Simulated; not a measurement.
# Sb2Pd4Mn2, r2SCAN: a self-consistent calculation at fixed positions

Program: an electronic-structure code (development build), plane waves with its own PAW datasets. The cell is a crystal's, with a point defect. It was generated, and needn't be a real material.

## Input

Lengths are in Å, energies in eV and positions fractional. Keys for the starting density, mixing and convergence are left out.

```yaml
crystal:
  lattice:
    - [-3.524342, 6.285035, 3.136421]
    - [3.090324, -0.192774, 3.087951]
    - [3.076956, 3.008528, -0.179406]
  atoms:
    - { symbol: Sb, position: [0.027308, 0.022039, 0.928946] }
    - { symbol: Pd, position: [0.49767, 0.529808, 0.056444] }
    - { symbol: Mn, position: [0.263152, 0.75705, 0.522838] }
    - { symbol: Mn, position: [0.746057, 0.259909, 0.576462] }
    - { symbol: Pd, position: [0.118351, 0.405159, 0.210452] }
    - { symbol: Pd, position: [0.618611, 0.824342, 0.248559] }
    - { symbol: Pd, position: [0.37251, 0.173738, 0.667107] }
    - { symbol: Sb, position: [0.914278, 0.592435, 0.680527] }
kpoints:
  mp_grid: { grid: [3, 5, 5], shift: [0.0, 0.0, 0.0] }
magnetization:
  spin_polarized: false
scf:
  occupations: { method: tetrahedron }
  lower_state_search: "off"
hamiltonian:
  pseudopotentials: { kind: paw }
  xc: r2scan
basis:
  ecutwfc: 500
```

## Result

- Free energy: -48739.0298 eV per cell, -6092.3787 eV per atom (its zero depends on the PAW datasets)
- Valence electrons: 132
- k-points at the start of the run: 38
- Spin: not polarised

Electrons near each atom are the smooth valence density's integral over a sphere (radii in Å: Sb 1.40, Pd 1.40, Mn 1.40). The spheres may overlap, only waves up to 11 Å⁻¹ are summed, and the values aren't ionic charges.

| Atom | Electrons |
|---|---|
| Sb 1 | 13.51 |
| Pd 2 | 17.83 |
| Mn 3 | 14.60 |
| Mn 4 | 14.74 |
| Pd 5 | 17.61 |
| Pd 6 | 17.75 |
| Pd 7 | 17.62 |
| Sb 8 | 13.69 |

Long-wave Fourier components of the smooth valence density, as the integral over the cell of the density times exp(-iG·r), in electrons:

| h k l | d, Å | Re | Im |
|---|---|---|---|
| 1 0 0 | 7.519 | -4.92 | -7.53 |
| 0 1 0 | 3.843 | -11.0 | -0.74 |
| 1 0 1 | 3.769 | 1.79 | 8.87 |
| 2 0 0 | 3.759 | 6.72 | -6.02 |
| 1 -1 0 | 3.726 | 0.52 | 5.73 |
| 0 0 1 | 3.700 | -7.61 | 1.47 |
| 0 1 1 | 3.671 | 9.94 | 12.5 |
| 1 1 1 | 3.431 | 1.12 | 6.73 |
| 1 1 0 | 3.182 | -2.09 | -5.35 |
| 1 -1 -1 | 3.180 | -3.28 | 22.5 |
| 2 0 1 | 3.114 | -2.35 | -21.5 |
| 1 0 -1 | 3.000 | 0.17 | -7.86 |
| 2 -1 0 | 2.992 | -14.2 | -4.04 |
| 2 1 1 | 2.763 | -2.88 | 5.01 |

This state isn't known to be the ground state. Spin polarisation was switched off, and a magnetic state may lie much lower.
